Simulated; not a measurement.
# Ca3Li3Pb3, r2SCAN: a self-consistent calculation at fixed positions

Program: an electronic-structure code (development build), plane waves with its own PAW datasets. The cell is strained, with displaced atoms. It was generated, and needn't be a real material.

## Input

Lengths are in Å, energies in eV and positions fractional. Keys for the starting density, mixing and convergence are left out.

```yaml
crystal:
  lattice:
    - [2.510936, 4.347667, 0.015542]
    - [-2.536492, 4.362422, 0.018008]
    - [-0.005493, 0.043154, 11.32503]
  atoms:
    - { symbol: Ca, position: [0.986589, 0.990924, 0.364061] }
    - { symbol: Ca, position: [0.017629, 0.017352, 0.677627] }
    - { symbol: Ca, position: [0.85566, 0.125765, 0.995159] }
    - { symbol: Li, position: [0.629132, 0.632184, 0.187164] }
    - { symbol: Li, position: [0.656222, 0.670396, 0.799459] }
    - { symbol: Li, position: [0.303135, 0.365052, 0.48079] }
    - { symbol: Pb, position: [0.339906, 0.338579, 0.126358] }
    - { symbol: Pb, position: [0.386801, 0.33647, 0.845466] }
    - { symbol: Pb, position: [0.702424, 0.6392, 0.496396] }
kpoints:
  mp_grid: { grid: [4, 4, 2], shift: [0.0, 0.0, 0.5] }
magnetization:
  spin_polarized: false
scf:
  occupations: { method: methfessel_paxton, width: 0.0142 }
  lower_state_search: "off"
hamiltonian:
  pseudopotentials: { kind: paw }
  xc: r2scan
basis:
  ecutwfc: 500
```

## Result

- Free energy: -41846.0120 eV per cell, -4649.5569 eV per atom (its zero depends on the PAW datasets)
- Energy extrapolated to zero smearing: -41846.0121 eV per cell
- Valence electrons: 81
- k-points at the start of the run: 16
- Spin: not polarised

Electrons near each atom are the smooth valence density's integral over a sphere (radii in Å: Ca 1.40, Li 1.40, Pb 1.40). The spheres may overlap, only waves up to 11 Å⁻¹ are summed, and the values aren't ionic charges.

| Atom | Electrons |
|---|---|
| Ca 1 | 8.36 |
| Ca 2 | 8.34 |
| Ca 3 | 8.58 |
| Li 4 | 2.58 |
| Li 5 | 2.63 |
| Li 6 | 2.64 |
| Pb 7 | 12.16 |
| Pb 8 | 12.22 |
| Pb 9 | 12.19 |

Long-wave Fourier components of the smooth valence density, as its integral over the cell times exp(-iG·r), in electrons:

| h k l | d, Å | Re | Im |
|---|---|---|---|
| 0 0 1 | 11.325 | 1.76 | 2.59 |
| 0 0 2 | 5.662 | 7.92 | 2.12 |
| 0 1 0 | 4.378 | -2.10 | -13.1 |
| 1 0 0 | 4.356 | -1.12 | 1.40 |
| 1 1 0 | 4.355 | 7.15 | 8.64 |
| 0 1 1 | 4.090 | -0.48 | -19.0 |
| 0 1 -1 | 4.077 | -4.02 | -21.5 |
| 1 1 1 | 4.075 | 1.84 | 19.7 |
| 1 0 1 | 4.070 | -8.43 | -11.2 |
| 1 0 -1 | 4.061 | -8.55 | -9.32 |
| 1 1 -1 | 4.054 | 1.40 | 15.2 |
| 0 0 3 | 3.775 | -12.4 | -10.5 |
| 0 1 2 | 3.471 | -4.59 | 3.27 |
| 1 1 2 | 3.465 | -5.15 | -1.34 |

This state isn't known to be the ground state.
